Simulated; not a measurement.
# Ru2Li2, a composed functional: a self-consistent calculation at fixed positions

Program: an electronic-structure code (development build), plane waves with its own PAW datasets. The cell is a known structure type with other elements put in, then strained and with its atoms displaced. It was generated, and needn't be a real material.

## Input

Lengths are in Å, energies in eV and positions fractional. Keys for the starting density, mixing and convergence are left out.

```yaml
crystal:
  lattice:
    - [-0.003743, 3.021963, 3.036539]
    - [3.035417, 1.5e-05, 3.032781]
    - [3.039943, 3.022731, -0.004511]
  atoms:
    - { symbol: Ru, position: [0.484785, 0.513859, 0.456337] }
    - { symbol: Ru, position: [0.738339, 0.727841, 0.758478] }
    - { symbol: Li, position: [0.982974, 0.000503, 0.971556] }
    - { symbol: Li, position: [0.220653, 0.256151, 0.271724] }
kpoints:
  mp_grid: { grid: [5, 5, 5], shift: [0.5, 0.0, 0.5] }
magnetization:
  spin_polarized: false
scf:
  occupations: { method: fermi_dirac, width: 0.1442 }
  lower_state_search: "off"
hamiltonian:
  pseudopotentials: { kind: paw }
  xc: { exchange: { rpw86: 0.41, slater: 0.59 }, correlation: lda }
basis:
  ecutwfc: 420
```

## Result

- Free energy: -12099.1572 eV per cell, -3024.7893 eV per atom (its zero depends on the PAW datasets)
- Energy extrapolated to zero smearing: -12099.0582 eV per cell
- Valence electrons: 38
- k-points at the start of the run: 63
- Spin: not polarised

Electrons near each atom are the smooth valence density's integral over a sphere (radii in Å: Ru 1.40, Li 1.40). The spheres may overlap, only waves up to 11 Å⁻¹ are summed, and the values aren't ionic charges.

| Atom | Electrons |
|---|---|
| Ru 1 | 15.10 |
| Ru 2 | 15.11 |
| Li 3 | 3.08 |
| Li 4 | 3.10 |

Long-wave Fourier components of the smooth valence density, as its integral over the cell times exp(-iG·r), in electrons:

| h k l | d, Å | Re | Im |
|---|---|---|---|
| 0 0 1 | 3.506 | -8.19 | 6.27 |
| 1 0 0 | 3.505 | -9.24 | 8.05 |
| 1 1 1 | 3.499 | -6.79 | -11.2 |
| 0 1 0 | 3.499 | -10.4 | 9.69 |
| 0 1 1 | 3.039 | -0.14 | 1.66 |
| 1 1 0 | 3.037 | 0.23 | -2.07 |
| 1 0 1 | 3.022 | -0.73 | 3.79 |
| 1 0 -1 | 2.151 | 15.8 | 0.04 |
| 1 2 1 | 2.145 | 15.4 | 3.52 |
| 1 1 2 | 2.143 | 14.8 | 4.57 |
| 1 -1 0 | 2.143 | 15.7 | 1.25 |
| 0 1 -1 | 2.143 | 15.4 | -1.17 |
| 2 1 1 | 2.142 | 15.1 | 4.72 |
| 0 1 2 | 1.833 | -2.48 | -5.27 |

This state isn't known to be the ground state.
